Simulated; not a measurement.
# Tb2Cu2Sb4, PBE: a self-consistent calculation at fixed positions

Program: an electronic-structure code (development build), plane waves with its own PAW datasets. The cell is strained, with displaced atoms. It was generated, and needn't be a real material.

## Input

Lengths are in Å, energies in eV and positions fractional. Keys for the starting density, mixing and convergence are left out.

```yaml
crystal:
  lattice:
    - [4.275463, 0.002518, 0.004045]
    - [0.002518, 4.264239, 0.005557]
    - [0.009397, 0.012909, 9.907786]
  atoms:
    - { symbol: Tb, position: [0.279968, 0.245721, 0.742412] }
    - { symbol: Tb, position: [0.736284, 0.710239, 0.266182] }
    - { symbol: Cu, position: [0.750152, 0.252142, 0.022644] }
    - { symbol: Cu, position: [0.213784, 0.723785, 0.002351] }
    - { symbol: Sb, position: [0.705524, 0.216188, 0.500258] }
    - { symbol: Sb, position: [0.262532, 0.73908, 0.523164] }
    - { symbol: Sb, position: [0.259722, 0.31591, 0.177732] }
    - { symbol: Sb, position: [0.752903, 0.7653, 0.828987] }
kpoints:
  mp_grid: { grid: [4, 4, 2], shift: [0.5, 0.0, 0.0] }
magnetization:
  spin_polarized: false
scf:
  occupations: { method: fermi_dirac }
  lower_state_search: "off"
hamiltonian:
  pseudopotentials: { kind: paw }
  xc: pbe
basis:
  ecutwfc: 420
```

## Result

- Free energy: -59069.5947 eV per cell, -7383.6993 eV per atom (its zero depends on the PAW datasets)
- Energy extrapolated to zero smearing: -59068.7948 eV per cell
- Valence electrons: 136
- k-points at the start of the run: 16
- Spin: not polarised

Electrons near each atom are the smooth valence density's integral over a sphere (radii in Å: Tb 1.40, Cu 1.40, Sb 1.40). The spheres may overlap, only waves up to 11 Å⁻¹ are summed, and the values aren't ionic charges.

| Atom | Electrons |
|---|---|
| Tb 1 | 16.95 |
| Tb 2 | 16.98 |
| Cu 3 | 18.45 |
| Cu 4 | 18.52 |
| Sb 5 | 13.21 |
| Sb 6 | 13.21 |
| Sb 7 | 13.35 |
| Sb 8 | 13.20 |

Long-wave Fourier components of the smooth valence density, as its integral over the cell times exp(-iG·r), in electrons:

| h k l | d, Å | Re | Im |
|---|---|---|---|
| 0 0 1 | 9.908 | 18.9 | -1.02 |
| 0 0 2 | 4.954 | 12.5 | -6.56 |
| 1 0 0 | 4.276 | -4.72 | 0.24 |
| 0 1 0 | 4.264 | -8.01 | 0.44 |
| 1 0 1 | 3.928 | 19.3 | -0.64 |
| 1 0 -1 | 3.923 | -4.27 | 1.04 |
| 0 1 1 | 3.921 | -0.19 | 8.53 |
| 0 1 -1 | 3.913 | -10.8 | -8.65 |
| 0 0 3 | 3.303 | -2.55 | -2.15 |
| 1 0 2 | 3.240 | -14.1 | 1.26 |
| 0 1 2 | 3.236 | -16.2 | 4.40 |
| 1 0 -2 | 3.234 | 21.6 | -0.23 |
| 0 1 -2 | 3.228 | 22.6 | -2.50 |
| 1 1 0 | 3.021 | 5.64 | 12.7 |

This state isn't known to be the ground state.
